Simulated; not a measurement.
# La2Os4, r2SCAN +U: a self-consistent calculation at fixed positions

Program: an electronic-structure code (development build), plane waves with its own PAW datasets. The cell is strained, with displaced atoms. It was generated, and needn't be a real material.

## Input

Lengths are in Å, energies in eV and positions fractional. Keys for the starting density, mixing and convergence are left out.

```yaml
crystal:
  lattice:
    - [-0.026181, 3.903043, 4.073527]
    - [3.861973, -0.018394, 4.06574]
    - [3.844953, 3.878235, -0.001373]
  atoms:
    - { symbol: La, position: [0.028892, 0.974496, 0.006529] }
    - { symbol: La, position: [0.255828, 0.267537, 0.212267] }
    - { symbol: Os, position: [0.566144, 0.651199, 0.680388] }
    - { symbol: Os, position: [0.182654, 0.551247, 0.685117] }
    - { symbol: Os, position: [0.696571, 0.583013, 0.140298] }
    - { symbol: Os, position: [0.609709, 0.148408, 0.6189] }
kpoints:
  mp_grid: { grid: [4, 4, 4], shift: [0.0, 0.0, 0.0] }
magnetization:
  spin_polarized: false
scf:
  occupations: { method: fermi_dirac, width: 0.1465 }
  lower_state_search: "off"
hamiltonian:
  pseudopotentials: { kind: paw }
  xc: r2scan
  hubbard:
    projectors: all-electron-ortho-atomic
    sites: [{ species: Os, l: d, u_eff: 3.4 }]
basis:
  ecutwfc: 500
```

## Result

- Free energy: -58104.5100 eV per cell, -9684.0850 eV per atom (its zero depends on the PAW datasets)
- Energy extrapolated to zero smearing: -58104.3438 eV per cell
- Valence electrons: 86
- k-points at the start of the run: 36
- Spin: not polarised

Electrons near each atom are the smooth valence density's integral over a sphere (radii in Å: La 1.40, Os 1.40). The spheres may overlap, only waves up to 11 Å⁻¹ are summed, and the values aren't ionic charges.

| Atom | Electrons |
|---|---|
| La 1 | 8.34 |
| La 2 | 8.47 |
| Os 3 | 14.98 |
| Os 4 | 15.25 |
| Os 5 | 14.93 |
| Os 6 | 15.07 |

Eigenvalues of the Hubbard occupation matrices (for one spin):

- Os 3 5d: 0.59 0.65 0.72 0.77 0.82
- Os 4 5d: 0.60 0.65 0.69 0.72 0.82
- Os 5 5d: 0.59 0.63 0.72 0.77 0.82
- Os 6 5d: 0.61 0.65 0.69 0.77 0.81

Long-wave Fourier components of the smooth valence density, as its integral over the cell times exp(-iG·r), in electrons:

| h k l | d, Å | Re | Im |
|---|---|---|---|
| 1 0 0 | 4.576 | -13.6 | 5.31 |
| 0 1 0 | 4.564 | -16.5 | 4.57 |
| 0 0 1 | 4.536 | -2.92 | 14.6 |
| 1 1 1 | 4.534 | -14.5 | -6.83 |
| 1 1 0 | 4.070 | -0.35 | 1.08 |
| 1 0 1 | 3.900 | 15.4 | -7.01 |
| 0 1 1 | 3.866 | -5.35 | 1.24 |
| 2 1 1 | 2.818 | 6.52 | -2.41 |
| 0 1 -1 | 2.814 | 4.33 | 5.95 |
| 1 0 -1 | 2.807 | 5.18 | 7.52 |
| 1 2 1 | 2.800 | 7.27 | 5.72 |
| 1 -1 0 | 2.761 | 6.12 | 2.03 |
| 1 1 2 | 2.731 | 6.10 | 2.94 |
| 2 1 0 | 2.438 | 12.9 | 8.29 |

This state isn't known to be the ground state.
